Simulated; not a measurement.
# Ag4Co2Se8K2, r2SCAN: a self-consistent calculation at fixed positions

Program: an electronic-structure code (development build), plane waves with its own PAW datasets. The cell is a known structure type with other elements put in, then strained and with its atoms displaced. It was generated, and needn't be a real material.

## Input

Lengths are in Å, energies in eV and positions fractional. Keys for the starting density, mixing and convergence are left out.

```yaml
crystal:
  lattice:
    - [-7.64914, 0.059304, -0.07959]
    - [0.058394, -0.062459, 5.600423]
    - [-0.042952, 9.289009, 2.696642]
  atoms:
    - { symbol: Ag, position: [0.757111, 0.781349, 0.226825] }
    - { symbol: Ag, position: [0.23941, 0.98817, 0.816388] }
    - { symbol: Co, position: [0.72035, 0.29136, 0.215015] }
    - { symbol: Co, position: [0.263946, 0.466397, 0.798837] }
    - { symbol: Se, position: [0.756058, 0.418842, 0.428695] }
    - { symbol: Se, position: [0.236024, 0.890435, 0.561708] }
    - { symbol: K, position: [0.741654, 0.851587, 0.602828] }
    - { symbol: K, position: [0.24106, 0.457689, 0.382528] }
    - { symbol: Se, position: [0.75782, 0.629806, 0.988514] }
    - { symbol: Se, position: [0.210266, 0.645555, 0.978018] }
    - { symbol: Ag, position: [0.018605, 0.38045, 0.998831] }
    - { symbol: Ag, position: [0.500441, 0.419955, 0.992049] }
    - { symbol: Se, position: [0.047076, 0.078482, 0.227921] }
    - { symbol: Se, position: [0.003132, 0.267628, 0.782571] }
    - { symbol: Se, position: [0.495966, 0.033186, 0.235948] }
    - { symbol: Se, position: [0.506868, 0.216299, 0.801959] }
kpoints:
  mp_grid: { grid: [3, 4, 2], shift: [0.5, 0.5, 0.5] }
magnetization:
  spin_polarized: false
scf:
  occupations: { method: gaussian, width: 0.0146 }
  lower_state_search: "off"
hamiltonian:
  pseudopotentials: { kind: paw }
  xc: r2scan
basis:
  ecutwfc: 500
```

## Result

- Free energy: -87586.7346 eV per cell, -5474.1709 eV per atom (its zero depends on the PAW datasets)
- Energy extrapolated to zero smearing: -87586.7339 eV per cell
- Valence electrons: 256
- k-points at the start of the run: 12
- Spin: not polarised

Electrons near each atom are the smooth valence density's integral over a sphere (radii in Å: Ag 1.40, Co 1.39, Se 1.40, K 1.40). The spheres may overlap, only waves up to 11 Å⁻¹ are summed, and the values aren't ionic charges.

| Atom | Electrons |
|---|---|
| Ag 1 | 18.18 |
| Ag 2 | 18.66 |
| Co 3 | 16.69 |
| Co 4 | 16.87 |
| Se 5 | 15.05 |
| Se 6 | 14.84 |
| K 7 | 7.81 |
| K 8 | 7.82 |
| Se 9 | 15.27 |
| Se 10 | 16.10 |
| Ag 11 | 18.88 |
| Ag 12 | 18.44 |
| Se 13 | 14.95 |
| Se 14 | 15.24 |
| Se 15 | 15.09 |
| Se 16 | 15.17 |

Long-wave Fourier components of the smooth valence density, as its integral over the cell times exp(-iG·r), in electrons:

| h k l | d, Å | Re | Im |
|---|---|---|---|
| 0 0 1 | 9.318 | 55.6 | 0.12 |
| 1 0 0 | 7.647 | 3.16 | -6.11 |
| 1 0 1 | 5.956 | 61.0 | -5.21 |
| 1 0 -1 | 5.868 | -59.1 | -10.0 |
| 0 1 0 | 5.395 | -20.3 | -29.7 |
| 0 1 1 | 5.330 | -28.5 | -22.3 |
| 0 0 2 | 4.659 | -21.9 | 25.5 |
| 1 -1 0 | 4.459 | -5.38 | -17.3 |
| 1 -1 -1 | 4.404 | 11.7 | 8.72 |
| 1 1 0 | 4.359 | -0.66 | -16.5 |
| 1 1 1 | 4.341 | -12.8 | 11.6 |
| 0 1 -1 | 4.205 | -40.8 | -2.92 |
| 0 1 2 | 4.114 | -38.1 | 4.11 |
| 1 0 2 | 4.006 | 28.7 | -5.53 |

This state isn't known to be the ground state.
